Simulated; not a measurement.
# SrGa4, HSE06: a self-consistent calculation at fixed positions

Program: an electronic-structure code (development build), plane waves with its own PAW datasets. The cell matches entry 2206349 of the Crystallography Open Database, at 0.983 times its volume per atom.

## Input

Lengths are in Å, energies in eV and positions fractional. Keys for the starting density, mixing and convergence are left out.

```yaml
crystal:
  lattice:
    - [0.0, 4.422592, 0.0]
    - [4.422592, 0.0, 0.0]
    - [2.211296, 2.211296, -5.335074]
  atoms:
    - { symbol: Sr, position: [0.0, 0.0, 0.0] }
    - { symbol: Ga, position: [0.75, 0.25, 0.5] }
    - { symbol: Ga, position: [0.25, 0.75, 0.5] }
    - { symbol: Ga, position: [0.38299, 0.38299, 0.23402] }
    - { symbol: Ga, position: [0.61701, 0.61701, 0.76598] }
kpoints:
  mp_grid: { grid: [3, 3, 2], shift: [0, 0, 0] }
magnetization:
  spin_polarized: false
scf:
  occupations: { method: gaussian, width: 0.0126 }
hamiltonian:
  pseudopotentials: { kind: paw }
  xc: hse06
basis:
  ecutwfc: 420
```

## Result

The hybrid ran on the mesh above. Its free energy and density were then corrected to a 5×5×4 mesh, by adding the change that a PBE run showed between the two meshes.

- Free energy: -18682.6928 eV per cell, -3736.5386 eV per atom (its zero depends on the PAW datasets)
- Valence electrons: 62
- k-points at the start of the run: 8
- Spin: not polarised

Electrons near each atom are the smooth valence density's integral over a sphere (radii in Å: Sr 1.40, Ga 1.40). The spheres may overlap, only waves up to 11 Å⁻¹ are summed, and the values aren't ionic charges.

| Atom | Electrons |
|---|---|
| Sr 1 | 7.99 |
| Ga 2 | 12.05 |
| Ga 3 | 12.05 |
| Ga 4 | 12.19 |
| Ga 5 | 12.19 |

Long-wave Fourier components of the smooth valence density, as its integral over the cell times exp(-iG·r), in electrons:

| h k l | d, Å | Re | Im |
|---|---|---|---|
| 0 0 1 | 5.335 | -13.0 | 0.00 |
| 0 1 0 | 4.086 | -9.42 | 0.00 |
| 0 1 1 | 4.086 | -9.43 | 0.00 |
| 1 0 0 | 4.086 | -9.42 | 0.00 |
| 1 0 1 | 4.086 | -9.43 | 0.00 |
| 1 1 1 | 3.127 | 4.75 | 0.00 |
| 1 -1 0 | 3.127 | 4.78 | 0.00 |
| 0 1 -1 | 2.772 | 14.5 | 0.00 |
| 1 0 -1 | 2.772 | 14.5 | 0.00 |
| 0 1 2 | 2.772 | 14.5 | 0.00 |
| 1 0 2 | 2.772 | 14.5 | 0.00 |
| 1 1 0 | 2.698 | 22.8 | 0.00 |
| 1 1 2 | 2.698 | 22.8 | 0.00 |
| 1 -1 1 | 2.698 | 22.8 | 0.00 |

This state isn't known to be the ground state.
